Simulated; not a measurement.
# As3RhSr, a composed functional: a self-consistent calculation at fixed positions

Program: an electronic-structure code (development build), plane waves with its own PAW datasets. The cell is a known structure type with other elements put in, at an estimated volume. It was generated, and needn't be a real material.

## Input

Lengths are in Å, energies in eV and positions fractional. Keys for the starting density, mixing and convergence are left out.

```yaml
crystal:
  lattice:
    - [0.0, 4.624778, 0.0]
    - [4.624778, 0.0, 0.0]
    - [2.312389, 2.312389, -5.307762]
  atoms:
    - { symbol: As, position: [0.75, 0.25, 0.5] }
    - { symbol: As, position: [0.25, 0.75, 0.5] }
    - { symbol: As, position: [0.429, 0.429, 0.142] }
    - { symbol: Rh, position: [0.659, 0.659, 0.682] }
    - { symbol: Sr, position: [0.0, 0.0, 0.0] }
kpoints:
  mp_grid: { grid: [4, 4, 4], shift: [0.0, 0.0, 0.0] }
magnetization:
  spin_polarized: false
scf:
  occupations: { method: fermi_dirac }
  lower_state_search: "off"
hamiltonian:
  pseudopotentials: { kind: paw }
  xc: { exchange: rpbe, correlation: vwn5 }
basis:
  ecutwfc: 420
```

## Result

- Free energy: -24755.9201 eV per cell, -4951.1840 eV per atom (its zero depends on the PAW datasets)
- Energy extrapolated to zero smearing: -24755.8755 eV per cell
- Valence electrons: 72
- k-points at the start of the run: 13
- Spin: not polarised

Electrons near each atom are the smooth valence density's integral over a sphere (radii in Å: As 1.40, Rh 1.40, Sr 1.40). The spheres may overlap, only waves up to 11 Å⁻¹ are summed, and the values aren't ionic charges.

| Atom | Electrons |
|---|---|
| As 1 | 14.02 |
| As 2 | 14.02 |
| As 3 | 14.02 |
| Rh 4 | 16.44 |
| Sr 5 | 7.99 |

Long-wave Fourier components of the smooth valence density, as its integral over the cell times exp(-iG·r), in electrons:

| h k l | d, Å | Re | Im |
|---|---|---|---|
| 0 0 1 | 5.308 | -16.5 | 3.10 |
| 0 1 0 | 4.240 | -11.8 | 6.05 |
| 0 1 1 | 4.240 | -11.8 | -6.05 |
| 1 0 0 | 4.240 | -11.8 | 6.05 |
| 1 0 1 | 4.240 | -11.8 | -6.05 |
| 1 1 1 | 3.270 | 5.93 | 0.00 |
| 1 -1 0 | 3.270 | 5.93 | 0.00 |
| 0 1 2 | 2.810 | 12.1 | 7.94 |
| 0 1 -1 | 2.810 | 12.1 | -7.94 |
| 1 0 2 | 2.810 | 12.1 | 7.94 |
| 1 0 -1 | 2.810 | 12.1 | -7.94 |
| 1 1 0 | 2.784 | 25.1 | -1.75 |
| 1 1 2 | 2.784 | 25.1 | 1.75 |
| 1 -1 1 | 2.784 | 25.1 | 1.75 |

This state isn't known to be the ground state.
